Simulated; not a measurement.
# Ge4As8, PBE: a self-consistent calculation at fixed positions

Program: an electronic-structure code (development build), plane waves with its own PAW datasets. The cell is a known structure type with other elements put in, then strained and with its atoms displaced. It was generated, and needn't be a real material.

## Input

Lengths are in Å, energies in eV and positions fractional. Keys for the starting density, mixing and convergence are left out.

```yaml
crystal:
  lattice:
    - [5.920695, -0.275394, -0.061422]
    - [-0.275394, 6.245628, -0.184862]
    - [-0.061422, -0.184862, 6.052172]
  atoms:
    - { symbol: Ge, position: [0.99636, 0.012775, 0.02675] }
    - { symbol: Ge, position: [0.491529, 0.986637, 0.503192] }
    - { symbol: Ge, position: [0.483663, 0.488561, 0.022887] }
    - { symbol: Ge, position: [0.988562, 0.479992, 0.489415] }
    - { symbol: As, position: [0.390545, 0.379239, 0.356076] }
    - { symbol: As, position: [0.110706, 0.637929, 0.87418] }
    - { symbol: As, position: [0.887476, 0.0816, 0.568178] }
    - { symbol: As, position: [0.660719, 0.889642, 0.116719] }
    - { symbol: As, position: [0.654463, 0.636182, 0.623185] }
    - { symbol: As, position: [0.871777, 0.385656, 0.138159] }
    - { symbol: As, position: [0.122069, 0.872524, 0.411467] }
    - { symbol: As, position: [0.426789, 0.120421, 0.896212] }
kpoints:
  mp_grid: { grid: [3, 3, 3], shift: [0.5, 0.0, 0.0] }
magnetization:
  spin_polarized: false
scf:
  occupations: { method: fermi_dirac }
  lower_state_search: "off"
hamiltonian:
  pseudopotentials: { kind: paw }
  xc: pbe
basis:
  ecutwfc: 420
```

## Result

- Free energy: -56023.1637 eV per cell, -4668.5970 eV per atom (its zero depends on the PAW datasets)
- Energy extrapolated to zero smearing: -56023.0759 eV per cell
- Valence electrons: 176
- k-points at the start of the run: 14
- Spin: not polarised

Electrons near each atom are the smooth valence density's integral over a sphere (radii in Å: Ge 1.40, As 1.40). The spheres may overlap, only waves up to 11 Å⁻¹ are summed, and the values aren't ionic charges.

| Atom | Electrons |
|---|---|
| Ge 1 | 13.19 |
| Ge 2 | 13.23 |
| Ge 3 | 13.27 |
| Ge 4 | 13.30 |
| As 5 | 14.20 |
| As 6 | 14.02 |
| As 7 | 14.35 |
| As 8 | 14.32 |
| As 9 | 14.08 |
| As 10 | 14.23 |
| As 11 | 14.45 |
| As 12 | 14.14 |

Long-wave Fourier components of the smooth valence density, as its integral over the cell times exp(-iG·r), in electrons:

| h k l | d, Å | Re | Im |
|---|---|---|---|
| 0 1 0 | 6.217 | 3.81 | 2.28 |
| 0 0 1 | 6.043 | -3.01 | -8.64 |
| 1 0 0 | 5.902 | 2.36 | 7.59 |
| 1 -1 0 | 4.490 | 1.73 | -2.99 |
| 0 1 -1 | 4.473 | 5.53 | -6.67 |
| 1 0 -1 | 4.275 | -7.94 | 1.51 |
| 0 1 1 | 4.206 | -11.8 | -1.60 |
| 1 0 1 | 4.171 | -4.93 | -1.48 |
| 1 1 0 | 4.097 | -1.14 | 7.71 |
| 1 -1 1 | 3.649 | 11.4 | -5.11 |
| 1 -1 -1 | 3.560 | 2.18 | 4.61 |
| 1 1 -1 | 3.486 | 6.97 | 15.1 |
| 1 1 1 | 3.304 | 6.06 | 2.77 |
| 0 2 0 | 3.109 | 45.0 | 5.39 |

This state isn't known to be the ground state.
